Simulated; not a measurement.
# GaCsRb2F6, a composed functional: a self-consistent calculation at fixed positions

Program: an electronic-structure code (development build), plane waves with its own PAW datasets. The cell is a known structure type with other elements put in, then strained and with its atoms displaced. It was generated, and needn't be a real material.

## Input

Lengths are in Å, energies in eV and positions fractional. Keys for the starting density, mixing and convergence are left out.

```yaml
crystal:
  lattice:
    - [-0.009157, 6.383811, 0.131491]
    - [6.439406, -0.009157, 0.167368]
    - [3.096517, 3.094144, -4.419784]
  atoms:
    - { symbol: Ga, position: [0.011306, 0.013627, 0.994662] }
    - { symbol: Cs, position: [0.515612, 0.508182, 0.983488] }
    - { symbol: Rb, position: [0.74813, 0.243681, 0.510148] }
    - { symbol: Rb, position: [0.237668, 0.747538, 0.510282] }
    - { symbol: F, position: [0.255786, 0.797118, 0.020266] }
    - { symbol: F, position: [0.831415, 0.747471, 0.988067] }
    - { symbol: F, position: [0.734601, 0.189057, 0.989959] }
    - { symbol: F, position: [0.202803, 0.265315, 0.983882] }
    - { symbol: F, position: [0.209616, 0.198636, 0.585959] }
    - { symbol: F, position: [0.78111, 0.788779, 0.430673] }
kpoints:
  mp_grid: { grid: [2, 2, 3], shift: [0, 0, 0] }
magnetization:
  spin_polarized: false
scf:
  occupations: { method: fermi_dirac }
hamiltonian:
  pseudopotentials: { kind: paw }
  xc:
    exchange: pbe
    correlation: pbe
    exx: { coeff: 0.389, omega: 0.151 }
basis:
  ecutwfc: 420
```

## Result

The hybrid ran on the mesh above. Its free energy and density were then corrected to a 4×4×4 mesh, by adding the change that a PBE run showed between the two meshes.

- Free energy: -20862.9507 eV per cell, -2086.2951 eV per atom (its zero depends on the PAW datasets)
- Valence electrons: 82
- k-points at the start of the run: 8
- Spin: not polarised

Electrons near each atom are the smooth valence density's integral over a sphere (radii in Å: Ga 1.40, Cs 1.40, Rb 1.40, F 0.96). The spheres may overlap, only waves up to 11 Å⁻¹ are summed, and the values aren't ionic charges.

| Atom | Electrons |
|---|---|
| Ga 1 | 12.27 |
| Cs 2 | 6.84 |
| Rb 3 | 7.44 |
| Rb 4 | 7.45 |
| F 5 | 6.76 |
| F 6 | 6.76 |
| F 7 | 6.76 |
| F 8 | 6.76 |
| F 9 | 6.78 |
| F 10 | 6.76 |

Long-wave Fourier components of the smooth valence density, as its integral over the cell times exp(-iG·r), in electrons:

| h k l | d, Å | Re | Im |
|---|---|---|---|
| 0 1 0 | 5.391 | 12.3 | -0.18 |
| 1 0 0 | 5.332 | 12.5 | -0.63 |
| 0 1 1 | 5.133 | 12.3 | -0.82 |
| 1 0 1 | 5.130 | 11.1 | -0.58 |
| 0 0 1 | 4.562 | 18.1 | 3.02 |
| 1 -1 0 | 4.540 | 15.7 | -1.08 |
| 1 1 1 | 4.520 | 15.8 | -0.21 |
| 1 1 0 | 3.322 | 11.8 | 0.41 |
| 1 -1 1 | 3.230 | 10.8 | 1.55 |
| 0 2 1 | 3.216 | 13.4 | -1.57 |
| 1 -1 -1 | 3.206 | 10.6 | -2.23 |
| 2 0 1 | 3.190 | 14.0 | -0.33 |
| 1 1 2 | 3.110 | 9.70 | -0.96 |
| 0 1 -1 | 2.806 | 0.25 | -1.03 |

This state isn't known to be the ground state.
